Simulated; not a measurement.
# S2NaTi, HSE06: a self-consistent calculation at fixed positions

Program: an electronic-structure code (development build), plane waves with its own PAW datasets. The cell is a known structure type with other elements put in, at an estimated volume. It was generated, and needn't be a real material.

## Input

Lengths are in Å, energies in eV and positions fractional. Keys for the starting density, mixing and convergence are left out.

```yaml
crystal:
  lattice:
    - [3.562112, 0.0, 0.0]
    - [-1.781056, 3.08488, 0.0]
    - [-1.781056, 1.028293, 6.620179]
  atoms:
    - { symbol: S, position: [0.264, 0.736, 0.792] }
    - { symbol: S, position: [0.736, 0.264, 0.208] }
    - { symbol: Na, position: [0.5, 0.5, 0.5] }
    - { symbol: Ti, position: [0.0, 0.0, 0.0], spin: 1.0 }
kpoints:
  mp_grid: { grid: [6, 6, 3], shift: [0, 0, 0] }
magnetization:
  spin_polarized: true
scf:
  occupations: { method: fermi_dirac, width: 0.0172 }
hamiltonian:
  pseudopotentials: { kind: paw }
  xc: hse06
basis:
  ecutwfc: 420
```

## Result

- Free energy: -5796.8377 eV per cell, -1449.2094 eV per atom (its zero depends on the PAW datasets)
- Energy extrapolated to zero smearing: -5796.8377 eV per cell
- Valence electrons: 33
- k-points at the start of the run: 34
- Spin: collinear
- Total spin moment of the cell: about 1.0 μB

Electrons near each atom are the smooth valence density's integral over a sphere (radii in Å: S 1.32, Na 1.40, Ti 1.40). The spheres may overlap, only waves up to 11 Å⁻¹ are summed, and the values aren't ionic charges. The spin moments are the program's own, from other spheres that don't overlap.

| Atom | Electrons | Spin moment, μB |
|---|---|---|
| S 1 | 5.51 | -0.01 |
| S 2 | 5.51 | -0.01 |
| Na 3 | 8.32 | 0.00 |
| Ti 4 | 10.92 | 0.79 |

Long-wave Fourier components of the smooth valence density, as its integral over the cell times exp(-iG·r), in electrons:

| h k l | d, Å | Re | Im |
|---|---|---|---|
| 0 0 1 | 6.620 | 4.98 | 0.00 |
| 0 0 2 | 3.310 | 9.16 | 0.00 |
| 1 0 0 | 3.048 | 0.16 | 0.00 |
| 1 -1 -1 | 3.048 | 0.16 | 0.00 |
| 0 1 0 | 3.048 | 0.16 | 0.00 |
| 1 0 -1 | 2.946 | 8.63 | 0.00 |
| 0 1 1 | 2.946 | 8.63 | 0.00 |
| 1 -1 0 | 2.946 | 8.63 | 0.00 |
| 1 0 1 | 2.620 | 16.5 | 0.00 |
| 0 1 -1 | 2.620 | 16.5 | 0.00 |
| 1 -1 -2 | 2.620 | 16.5 | 0.00 |
| 0 1 2 | 2.436 | -1.52 | 0.00 |
| 1 0 -2 | 2.436 | -1.52 | 0.00 |
| 1 -1 1 | 2.436 | -1.52 | 0.00 |

This state isn't known to be the ground state. A hybrid can settle in a wrong state on a partly filled d or f shell, so these values are doubtful.
